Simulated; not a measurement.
# YRbS2, PBE: a self-consistent calculation at fixed positions

Program: an electronic-structure code (development build), plane waves with its own PAW datasets. The cell is strained, with displaced atoms. It was generated, and needn't be a real material.

## Input

Lengths are in Å, energies in eV and positions fractional. Keys for the starting density, mixing and convergence are left out.

```yaml
crystal:
  lattice:
    - [3.992846, -0.055767, 0.016232]
    - [-2.044719, 3.600451, -0.008225]
    - [-1.981985, 1.218503, 7.620002]
  atoms:
    - { symbol: "Y", position: [0.548243, 0.517929, 0.507109] }
    - { symbol: Rb, position: [0.914406, 0.91031, 0.011621] }
    - { symbol: S, position: [0.174387, 0.729938, 0.654608] }
    - { symbol: S, position: [0.789351, 0.265511, 0.308142] }
kpoints:
  mp_grid: { grid: [5, 5, 3], shift: [0.0, 0.0, 0.5] }
magnetization:
  spin_polarized: false
scf:
  occupations: { method: fermi_dirac }
  lower_state_search: "off"
hamiltonian:
  pseudopotentials: { kind: paw }
  xc: pbe
basis:
  ecutwfc: 420
```

## Result

- Free energy: -8926.6010 eV per cell, -2231.6503 eV per atom (its zero depends on the PAW datasets)
- Energy extrapolated to zero smearing: -8926.6010 eV per cell
- Valence electrons: 32
- k-points at the start of the run: 38
- Spin: not polarised

Electrons near each atom are the smooth valence density's integral over a sphere (radii in Å: Y 1.40, Rb 1.40, S 1.32). The spheres may overlap, only waves up to 11 Å⁻¹ are summed, and the values aren't ionic charges.

| Atom | Electrons |
|---|---|
| Y 1 | 9.05 |
| Rb 2 | 7.48 |
| S 3 | 5.56 |
| S 4 | 5.39 |

Long-wave Fourier components of the smooth valence density, as the integral over the cell of the density times exp(-iG·r), in electrons:

| h k l | d, Å | Re | Im |
|---|---|---|---|
| 0 0 1 | 7.628 | -6.81 | -0.79 |
| 0 0 2 | 3.814 | 7.64 | -2.37 |
| 0 1 0 | 3.529 | -2.68 | 3.37 |
| 1 -1 -1 | 3.481 | 0.51 | 1.11 |
| 1 0 0 | 3.410 | 0.86 | 4.56 |
| 0 1 1 | 3.409 | 4.75 | 0.61 |
| 1 -1 0 | 3.376 | 4.32 | -1.89 |
| 1 0 -1 | 3.292 | 3.19 | 1.17 |
| 0 1 -1 | 3.030 | 13.9 | 1.59 |
| 1 -1 -2 | 2.992 | 13.4 | -0.61 |
| 1 0 1 | 2.960 | 11.9 | 0.96 |
| 0 1 2 | 2.816 | 2.78 | 3.60 |
| 1 -1 1 | 2.803 | 2.14 | 1.47 |
| 1 0 -2 | 2.743 | 0.76 | 3.07 |

This state isn't known to be the ground state.
